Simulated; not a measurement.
# Ba3In2Cl2O5, a composed functional: a self-consistent calculation at fixed positions

Program: an electronic-structure code (development build), plane waves with its own PAW datasets. The cell is a known structure type with other elements put in, then strained and with its atoms displaced. It was generated, and needn't be a real material.

## Input

Lengths are in Å, energies in eV and positions fractional. Keys for the starting density, mixing and convergence are left out.

```yaml
crystal:
  lattice:
    - [0.091523, 4.241013, -0.090268]
    - [4.135627, 0.091523, 0.068718]
    - [1.904777, 2.440548, -13.188168]
  atoms:
    - { symbol: Ba, position: [0.502732, 0.501198, 0.001157] }
    - { symbol: Ba, position: [0.344156, 0.340499, 0.314319] }
    - { symbol: Ba, position: [0.654728, 0.654083, 0.688204] }
    - { symbol: In, position: [0.073401, 0.086132, 0.839518] }
    - { symbol: In, position: [0.916969, 0.926474, 0.157503] }
    - { symbol: Cl, position: [0.209778, 0.196533, 0.588787] }
    - { symbol: Cl, position: [0.797777, 0.798844, 0.409021] }
    - { symbol: O, position: [0.590954, 0.087463, 0.820751] }
    - { symbol: O, position: [0.085072, 0.592275, 0.822684] }
    - { symbol: O, position: [0.41567, 0.918467, 0.179994] }
    - { symbol: O, position: [0.911265, 0.413442, 0.177534] }
    - { symbol: O, position: [0.001509, 0.007719, 8.5e-05] }
kpoints:
  mp_grid: { grid: [4, 5, 2], shift: [0.0, 0.5, 0.0] }
magnetization:
  spin_polarized: false
scf:
  occupations: { method: methfessel_paxton, width: 0.1784 }
  lower_state_search: "off"
hamiltonian:
  pseudopotentials: { kind: paw }
  xc:
    exchange: { pbe: { weight: 1.0, kappa: 1.198, mu: 0.1565 } }
    correlation: { pbe: { weight: 1.0, beta: 0.0856 } }
basis:
  ecutwfc: 420
```

## Result

- Free energy: -33682.8875 eV per cell, -2806.9073 eV per atom (its zero depends on the PAW datasets)
- Energy extrapolated to zero smearing: -33682.8875 eV per cell
- Valence electrons: 100
- k-points at the start of the run: 22
- Spin: not polarised

Electrons near each atom are the smooth valence density's integral over a sphere (radii in Å: Ba 1.40, In 1.40, Cl 1.28, O 0.95). The spheres may overlap, only waves up to 11 Å⁻¹ are summed, and the values aren't ionic charges.

| Atom | Electrons |
|---|---|
| Ba 1 | 7.33 |
| Ba 2 | 7.39 |
| Ba 3 | 7.39 |
| In 4 | 11.78 |
| In 5 | 11.81 |
| Cl 6 | 6.22 |
| Cl 7 | 6.23 |
| O 8 | 5.65 |
| O 9 | 5.67 |
| O 10 | 5.64 |
| O 11 | 5.66 |
| O 12 | 5.66 |

Long-wave Fourier components of the smooth valence density, as its integral over the cell times exp(-iG·r), in electrons:

| h k l | d, Å | Re | Im |
|---|---|---|---|
| 0 0 1 | 13.163 | 20.5 | 0.01 |
| 0 0 2 | 6.581 | -15.8 | -0.01 |
| 0 0 3 | 4.388 | -17.1 | -0.80 |
| 1 0 1 | 4.210 | 13.1 | 1.01 |
| 1 0 0 | 4.153 | 13.0 | 0.75 |
| 0 1 0 | 4.102 | 13.5 | -0.92 |
| 0 1 1 | 4.060 | 12.4 | -0.69 |
| 1 0 2 | 3.880 | 4.39 | 0.06 |
| 0 1 -1 | 3.787 | 4.15 | -0.13 |
| 1 0 -1 | 3.751 | 4.59 | 0.32 |
| 0 1 2 | 3.690 | 3.87 | -0.33 |
| 1 0 3 | 3.372 | -5.87 | -1.01 |
| 0 1 -2 | 3.305 | -5.74 | 0.43 |
| 0 0 4 | 3.291 | -11.2 | -0.63 |

This state isn't known to be the ground state.
